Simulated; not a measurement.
# CaRe2Ge2, a composed functional: a self-consistent calculation at fixed positions

Program: an electronic-structure code (development build), plane waves with its own PAW datasets. The cell is a known structure type with other elements put in, at an estimated volume. It was generated, and needn't be a real material.

## Input

Lengths are in Å, energies in eV and positions fractional. Keys for the starting density, mixing and convergence are left out.

```yaml
crystal:
  lattice:
    - [4.151081, 0.0, 0.0]
    - [-2.075541, 3.594946, 0.0]
    - [0.0, 0.0, 7.134047]
  atoms:
    - { symbol: Ca, position: [0.0, 0.0, 0.0] }
    - { symbol: Re, position: [0.3333, 0.6667, 0.6293] }
    - { symbol: Re, position: [0.6667, 0.3333, 0.3707] }
    - { symbol: Ge, position: [0.3333, 0.6667, 0.26217] }
    - { symbol: Ge, position: [0.6667, 0.3333, 0.73783] }
kpoints:
  mp_grid: { grid: [3, 3, 2], shift: [0, 0, 0] }
magnetization:
  spin_polarized: false
scf:
  occupations: { method: fermi_dirac }
hamiltonian:
  pseudopotentials: { kind: paw }
  xc: { preset: r2scan0, exx: 0.248 }
basis:
  ecutwfc: 500
```

## Result

The hybrid ran on the mesh above. Its free energy and density were then corrected to a 5×5×3 mesh, by adding the change that an r2SCAN run showed between the two meshes.

- Free energy: -32177.2710 eV per cell, -6435.4542 eV per atom (its zero depends on the PAW datasets)
- Valence electrons: 68
- k-points at the start of the run: 8
- Spin: not polarised

Electrons near each atom are the smooth valence density's integral over a sphere (radii in Å: Ca 1.40, Re 1.40, Ge 1.40). The spheres may overlap, only waves up to 11 Å⁻¹ are summed, and the values aren't ionic charges.

| Atom | Electrons |
|---|---|
| Ca 1 | 8.44 |
| Re 2 | 13.53 |
| Re 3 | 13.53 |
| Ge 4 | 13.38 |
| Ge 5 | 13.38 |

Long-wave Fourier components of the smooth valence density, as its integral over the cell times exp(-iG·r), in electrons:

| h k l | d, Å | Re | Im |
|---|---|---|---|
| 0 0 1 | 7.134 | -11.7 | 0.00 |
| 0 1 0 | 3.595 | -14.0 | 0.00 |
| 1 0 0 | 3.595 | -14.0 | 0.00 |
| 1 -1 0 | 3.595 | -14.0 | 0.00 |
| 0 0 2 | 3.567 | -15.7 | 0.00 |
| 0 1 1 | 3.210 | 19.0 | 0.00 |
| 0 1 -1 | 3.210 | 6.34 | 0.00 |
| 1 0 1 | 3.210 | 6.34 | 0.00 |
| 1 0 -1 | 3.210 | 19.0 | 0.00 |
| 1 -1 1 | 3.210 | 19.0 | 0.00 |
| 1 -1 -1 | 3.210 | 6.35 | 0.00 |
| 0 1 2 | 2.532 | 22.7 | 0.00 |
| 0 1 -2 | 2.532 | 4.80 | 0.00 |
| 1 0 2 | 2.532 | 4.80 | 0.00 |

This state isn't known to be the ground state.
